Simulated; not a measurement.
# Zn4Al4, r2SCAN: a self-consistent calculation at fixed positions

Program: an electronic-structure code (development build), plane waves with its own PAW datasets. The cell is disordered. It was generated, and needn't be a real material.

## Input

Lengths are in Å, energies in eV and positions fractional. Keys for the starting density, mixing and convergence are left out.

```yaml
crystal:
  lattice:
    - [4.539196, 1.01705, -0.120494]
    - [0.109557, 4.665754, 0.22245]
    - [-0.381735, 0.770337, 5.494521]
  atoms:
    - { symbol: Zn, position: [0.748417, 0.977247, 0.682155] }
    - { symbol: Zn, position: [0.222873, 0.256537, 0.676688] }
    - { symbol: Zn, position: [0.176157, 0.604061, 0.975128] }
    - { symbol: Zn, position: [0.529807, 0.070482, 0.080087] }
    - { symbol: Al, position: [0.524506, 0.42793, 0.357116] }
    - { symbol: Al, position: [0.924401, 0.689831, 0.36549] }
    - { symbol: Al, position: [0.737654, 0.448118, 0.827066] }
    - { symbol: Al, position: [0.041818, 0.182267, 0.271674] }
kpoints:
  mp_grid: { grid: [4, 4, 4], shift: [0.0, 0.5, 0.5] }
magnetization:
  spin_polarized: false
scf:
  occupations: { method: fermi_dirac }
  lower_state_search: "off"
hamiltonian:
  pseudopotentials: { kind: paw }
  xc: r2scan
basis:
  ecutwfc: 500
```

## Result

- Free energy: -15461.2383 eV per cell, -1932.6548 eV per atom (its zero depends on the PAW datasets)
- Energy extrapolated to zero smearing: -15461.1953 eV per cell
- Valence electrons: 60
- k-points at the start of the run: 32
- Spin: not polarised

Electrons near each atom are the smooth valence density's integral over a sphere (radii in Å: Zn 1.40, Al 1.40). The spheres may overlap, only waves up to 11 Å⁻¹ are summed, and the values aren't ionic charges.

| Atom | Electrons |
|---|---|
| Zn 1 | 11.73 |
| Zn 2 | 11.76 |
| Zn 3 | 11.66 |
| Zn 4 | 11.72 |
| Al 5 | 2.50 |
| Al 6 | 2.60 |
| Al 7 | 2.40 |
| Al 8 | 2.50 |

Long-wave Fourier components of the smooth valence density, as its integral over the cell times exp(-iG·r), in electrons:

| h k l | d, Å | Re | Im |
|---|---|---|---|
| 0 0 1 | 5.433 | 8.84 | 12.6 |
| 1 0 0 | 4.489 | -2.59 | -4.97 |
| 0 1 0 | 4.439 | 8.00 | -7.83 |
| 0 1 1 | 3.846 | 0.82 | 8.03 |
| 1 0 -1 | 3.667 | -5.93 | -11.9 |
| 1 1 0 | 3.660 | -15.7 | 21.7 |
| 1 0 1 | 3.285 | -3.12 | -0.70 |
| 1 1 1 | 3.152 | -5.41 | 4.05 |
| 0 1 -1 | 3.137 | -6.98 | 2.53 |
| 1 1 -1 | 2.931 | 5.10 | 14.1 |
| 1 -1 0 | 2.817 | -5.77 | 10.7 |
| 1 -1 -1 | 2.734 | -7.84 | -12.3 |
| 0 0 2 | 2.716 | 1.23 | -15.8 |
| 0 1 2 | 2.563 | -16.3 | -6.75 |

This state isn't known to be the ground state.
